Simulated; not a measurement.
# PdCoO2, PBE: a self-consistent calculation at fixed positions

Program: an electronic-structure code (development build), plane waves with its own PAW datasets. The cell is strained, with displaced atoms. It was generated, and needn't be a real material.

## Input

Lengths are in Å, energies in eV and positions fractional. Keys for the starting density, mixing and convergence are left out.

```yaml
crystal:
  lattice:
    - [1.456256, 2.533306, 0.049779]
    - [-1.42622, 2.515965, 0.015491]
    - [0.061819, -1.604147, 5.909372]
  atoms:
    - { symbol: Pd, position: [0.982764, 0.95724, 0.983449] }
    - { symbol: Co, position: [0.518832, 0.439096, 0.525773] }
    - { symbol: O, position: [0.182545, 0.09278, 0.318642] }
    - { symbol: O, position: [0.962336, 0.807743, 0.653401] }
kpoints:
  mp_grid: { grid: [7, 7, 3], shift: [0.5, 0.5, 0.5] }
magnetization:
  spin_polarized: false
scf:
  occupations: { method: fermi_dirac }
  lower_state_search: "off"
hamiltonian:
  pseudopotentials: { kind: paw }
  xc: pbe
basis:
  ecutwfc: 420
```

## Result

- Free energy: -13230.8410 eV per cell, -3307.7103 eV per atom (its zero depends on the PAW datasets)
- Energy extrapolated to zero smearing: -13230.8002 eV per cell
- Valence electrons: 47
- k-points at the start of the run: 74
- Spin: not polarised

Electrons near each atom are the smooth valence density's integral over a sphere (radii in Å: Pd 1.40, Co 1.39, O 0.95). The spheres may overlap, only waves up to 11 Å⁻¹ are summed, and the values aren't ionic charges.

| Atom | Electrons |
|---|---|
| Pd 1 | 17.42 |
| Co 2 | 18.03 |
| O 3 | 5.62 |
| O 4 | 5.86 |

Long-wave Fourier components of the smooth valence density, as its integral over the cell times exp(-iG·r), in electrons:

| h k l | d, Å | Re | Im |
|---|---|---|---|
| 0 0 1 | 5.928 | -4.91 | 3.60 |
| 0 0 2 | 2.964 | 18.7 | -2.27 |
| 1 0 0 | 2.502 | 3.77 | -0.20 |
| 1 1 -1 | 2.490 | 5.66 | -3.59 |
| 0 1 0 | 2.464 | 3.36 | -0.15 |
| 1 1 0 | 2.445 | 19.4 | 6.42 |
| 0 1 -1 | 2.403 | 21.2 | 7.81 |
| 1 0 -1 | 2.399 | 21.4 | -0.16 |
| 1 0 1 | 2.221 | 12.5 | 1.23 |
| 1 1 -2 | 2.171 | 11.3 | 8.84 |
| 0 1 1 | 2.166 | 11.7 | 2.72 |
| 1 1 1 | 2.084 | -8.28 | 2.94 |
| 0 1 -2 | 2.047 | -5.76 | -6.73 |
| 1 0 -2 | 2.022 | -6.52 | 0.60 |

This state isn't known to be the ground state.
